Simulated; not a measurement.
# Cu2F4, BLYP: a self-consistent calculation at fixed positions

Program: an electronic-structure code (development build), plane waves with its own PAW datasets. The cell matches entry 1533167 of the Crystallography Open Database, at 1.022 times its volume per atom.

## Input

Lengths are in Å, energies in eV and positions fractional. Keys for the starting density, mixing and convergence are left out.

```yaml
crystal:
  lattice:
    - [3.33251461, 0.0, 0.0]
    - [0.0, 4.60146849, 0.0]
    - [-2.79013753, 0.0, 4.62344355]
  atoms:
    - { symbol: Cu, position: [0.0, 0.0, 0.0] }
    - { symbol: Cu, position: [0.0, 0.5, 0.5] }
    - { symbol: F, position: [0.2558, 0.2968, 0.2951] }
    - { symbol: F, position: [0.7442, 0.7968, 0.2049] }
    - { symbol: F, position: [0.7442, 0.7032, 0.7049] }
    - { symbol: F, position: [0.2558, 0.2032, 0.7951] }
kpoints:
  mp_grid: { grid: [6, 4, 4], shift: [0.0, 0.5, 0.0] }
magnetization:
  spin_polarized: false
scf:
  occupations: { method: fermi_dirac }
  lower_state_search: "off"
hamiltonian:
  pseudopotentials: { kind: paw }
  xc: blyp
basis:
  ecutwfc: 420
```

## Result

- Free energy: -16510.0083 eV per cell, -2751.6680 eV per atom (its zero depends on the PAW datasets)
- Energy extrapolated to zero smearing: -16509.9357 eV per cell
- Valence electrons: 66
- k-points at the start of the run: 28
- Spin: not polarised

Electrons near each atom are the smooth valence density's integral over a sphere (radii in Å: Cu 1.40, F 0.96). The spheres may overlap, only waves up to 11 Å⁻¹ are summed, and the values aren't ionic charges.

| Atom | Electrons |
|---|---|
| Cu 1 | 18.76 |
| Cu 2 | 18.76 |
| F 3 | 6.69 |
| F 4 | 6.69 |
| F 5 | 6.69 |
| F 6 | 6.69 |

Long-wave Fourier components of the smooth valence density, as its integral over the cell times exp(-iG·r), in electrons:

| h k l | d, Å | Re | Im |
|---|---|---|---|
| 0 1 1 | 3.261 | 31.5 | 0.00 |
| 0 1 -1 | 3.261 | 31.5 | 0.00 |
| 1 0 0 | 2.853 | 27.4 | 0.00 |
| 1 1 -1 | 2.687 | 21.6 | 0.00 |
| 1 -1 -1 | 2.687 | 21.6 | 0.00 |
| 1 0 -2 | 2.554 | 16.7 | 0.00 |
| 1 1 0 | 2.425 | -18.1 | 0.00 |
| 1 -1 0 | 2.425 | 18.1 | 0.00 |
| 0 0 2 | 2.312 | 9.83 | 0.00 |
| 0 2 0 | 2.301 | 10.0 | 0.00 |
| 1 1 -2 | 2.233 | 14.7 | 0.00 |
| 1 -1 -2 | 2.233 | -14.7 | 0.00 |
| 0 1 2 | 2.066 | 8.54 | 0.00 |
| 0 1 -2 | 2.066 | -8.54 | 0.00 |

This state isn't known to be the ground state.
